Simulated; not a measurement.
# Cu2P4La2, r2SCAN: a self-consistent calculation at fixed positions

Program: an electronic-structure code (development build), plane waves with its own PAW datasets. The cell is a known structure type with other elements put in, then strained and with its atoms displaced. It was generated, and needn't be a real material.

## Input

Lengths are in Å, energies in eV and positions fractional. Keys for the starting density, mixing and convergence are left out.

```yaml
crystal:
  lattice:
    - [2.703352, 2.718298, 0.002311]
    - [2.687857, -2.702896, 0.008201]
    - [-0.019228, 0.010707, -9.862844]
  atoms:
    - { symbol: Cu, position: [0.293209, 0.255739, 0.494155] }
    - { symbol: Cu, position: [0.777521, 0.741022, 0.500118] }
    - { symbol: P, position: [0.266816, 0.185356, 0.002486] }
    - { symbol: P, position: [0.686221, 0.740655, 0.013022] }
    - { symbol: La, position: [0.189944, 0.719151, 0.776493] }
    - { symbol: La, position: [0.740464, 0.264414, 0.225612] }
    - { symbol: P, position: [0.2315, 0.780665, 0.328602] }
    - { symbol: P, position: [0.713813, 0.298041, 0.661713] }
kpoints:
  mp_grid: { grid: [5, 5, 2], shift: [0.5, 0.0, 0.0] }
magnetization:
  spin_polarized: false
scf:
  occupations: { method: cold, width: 0.0102 }
  lower_state_search: "off"
hamiltonian:
  pseudopotentials: { kind: paw }
  xc: r2scan
basis:
  ecutwfc: 500
```

## Result

- Free energy: -28835.0092 eV per cell, -3604.3761 eV per atom (its zero depends on the PAW datasets)
- Energy extrapolated to zero smearing: -28835.0092 eV per cell
- Valence electrons: 80
- k-points at the start of the run: 26
- Spin: not polarised

Electrons near each atom are the smooth valence density's integral over a sphere (radii in Å: Cu 1.40, P 1.39, La 1.40). The spheres may overlap, only waves up to 11 Å⁻¹ are summed, and the values aren't ionic charges.

| Atom | Electrons |
|---|---|
| Cu 1 | 18.69 |
| Cu 2 | 18.68 |
| P 3 | 4.58 |
| P 4 | 4.59 |
| La 5 | 8.37 |
| La 6 | 8.41 |
| P 7 | 4.75 |
| P 8 | 4.80 |

Long-wave Fourier components of the smooth valence density, as its integral over the cell times exp(-iG·r), in electrons:

| h k l | d, Å | Re | Im |
|---|---|---|---|
| 0 0 1 | 9.863 | -29.3 | -1.28 |
| 0 0 2 | 4.931 | 23.4 | 0.51 |
| 1 0 0 | 3.834 | -1.42 | 0.53 |
| 0 1 0 | 3.812 | -2.49 | 0.16 |
| 1 0 -1 | 3.575 | -4.52 | -2.36 |
| 1 0 1 | 3.572 | 5.96 | 1.08 |
| 0 1 -1 | 3.561 | 8.57 | 1.94 |
| 0 1 1 | 3.550 | -4.13 | -1.27 |
| 0 0 3 | 3.288 | -26.1 | -1.71 |
| 1 0 -2 | 3.029 | -10.3 | -0.84 |
| 1 0 2 | 3.025 | 3.49 | 1.03 |
| 0 1 -2 | 3.022 | 4.69 | -0.61 |
| 0 1 2 | 3.010 | -3.83 | 0.67 |
| 1 -1 0 | 2.711 | 20.6 | -8.96 |

This state isn't known to be the ground state.
